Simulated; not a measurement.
# BaIrSe3Al2O4H2, r2SCAN: a self-consistent calculation at fixed positions

Program: an electronic-structure code (development build), plane waves with its own PAW datasets. The cell is a stack of two films. It was generated, and needn't be a real material.

## Input

Lengths are in Å, energies in eV and positions fractional. Keys for the starting density, mixing and convergence are left out.

```yaml
crystal:
  lattice:
    - [4.79879, 0.000798, 0.000662]
    - [0.000829, 4.990002, 0.001361]
    - [0.001072, 0.00212, 7.77189]
  atoms:
    - { symbol: Ba, position: [0.343514, 0.522241, 0.459558] }
    - { symbol: Ir, position: [0.83733, 0.032156, 0.160029] }
    - { symbol: Se, position: [0.819371, 0.517473, 0.157429] }
    - { symbol: Se, position: [0.328804, 0.018916, 0.154106] }
    - { symbol: Se, position: [0.830146, 0.019754, 0.466928] }
    - { symbol: Al, position: [0.986073, 0.586747, 0.818686] }
    - { symbol: Al, position: [0.494764, 0.111828, 0.804407] }
    - { symbol: O, position: [0.651839, 0.426141, 0.89671] }
    - { symbol: O, position: [0.165202, 0.285791, 0.737374] }
    - { symbol: O, position: [0.350454, 0.769698, 0.73891] }
    - { symbol: O, position: [0.836351, 0.929715, 0.891161] }
    - { symbol: H, position: [0.473601, 0.634697, 0.807671] }
    - { symbol: H, position: [0.96629, 0.066175, 0.830829] }
kpoints:
  mp_grid: { grid: [4, 4, 3], shift: [0.0, 0.5, 0.0] }
magnetization:
  spin_polarized: false
scf:
  occupations: { method: cold, width: 0.0328 }
  lower_state_search: "off"
hamiltonian:
  pseudopotentials: { kind: paw }
  xc: r2scan
basis:
  ecutwfc: 500
```

## Result

- Free energy: -37741.5708 eV per cell, -2903.1978 eV per atom (its zero depends on the PAW datasets)
- Energy extrapolated to zero smearing: -37741.5713 eV per cell
- Valence electrons: 107
- k-points at the start of the run: 24
- Spin: not polarised

Electrons near each atom are the smooth valence density's integral over a sphere (radii in Å: Ba 1.40, Ir 1.40, Se 1.40, Al 1.40, O 0.95, H 0.66). The spheres may overlap, only waves up to 11 Å⁻¹ are summed, and the values aren't ionic charges.

| Atom | Electrons |
|---|---|
| Ba 1 | 7.39 |
| Ir 2 | 16.26 |
| Se 3 | 15.15 |
| Se 4 | 15.30 |
| Se 5 | 15.15 |
| Al 6 | 2.87 |
| Al 7 | 2.96 |
| O 8 | 5.78 |
| O 9 | 5.81 |
| O 10 | 5.92 |
| O 11 | 5.93 |
| H 12 | 0.93 |
| H 13 | 0.92 |

Long-wave Fourier components of the smooth valence density, as its integral over the cell times exp(-iG·r), in electrons:

| h k l | d, Å | Re | Im |
|---|---|---|---|
| 0 0 1 | 7.772 | 13.0 | -18.8 |
| 0 1 0 | 4.990 | 20.4 | -3.80 |
| 1 0 0 | 4.799 | 8.56 | 18.5 |
| 0 1 1 | 4.200 | -2.98 | -12.7 |
| 0 1 -1 | 4.198 | 1.90 | 11.3 |
| 1 0 1 | 4.084 | 13.5 | 0.22 |
| 1 0 -1 | 4.083 | -14.3 | 12.5 |
| 0 0 2 | 3.886 | -8.56 | -16.0 |
| 1 1 0 | 3.459 | 8.09 | -0.99 |
| 1 -1 0 | 3.458 | 5.78 | 6.96 |
| 1 1 1 | 3.161 | -11.8 | -11.8 |
| 1 -1 -1 | 3.160 | 6.19 | -26.5 |
| 1 1 -1 | 3.160 | -4.59 | -19.9 |
| 1 -1 1 | 3.159 | -15.3 | -17.8 |

This state isn't known to be the ground state.
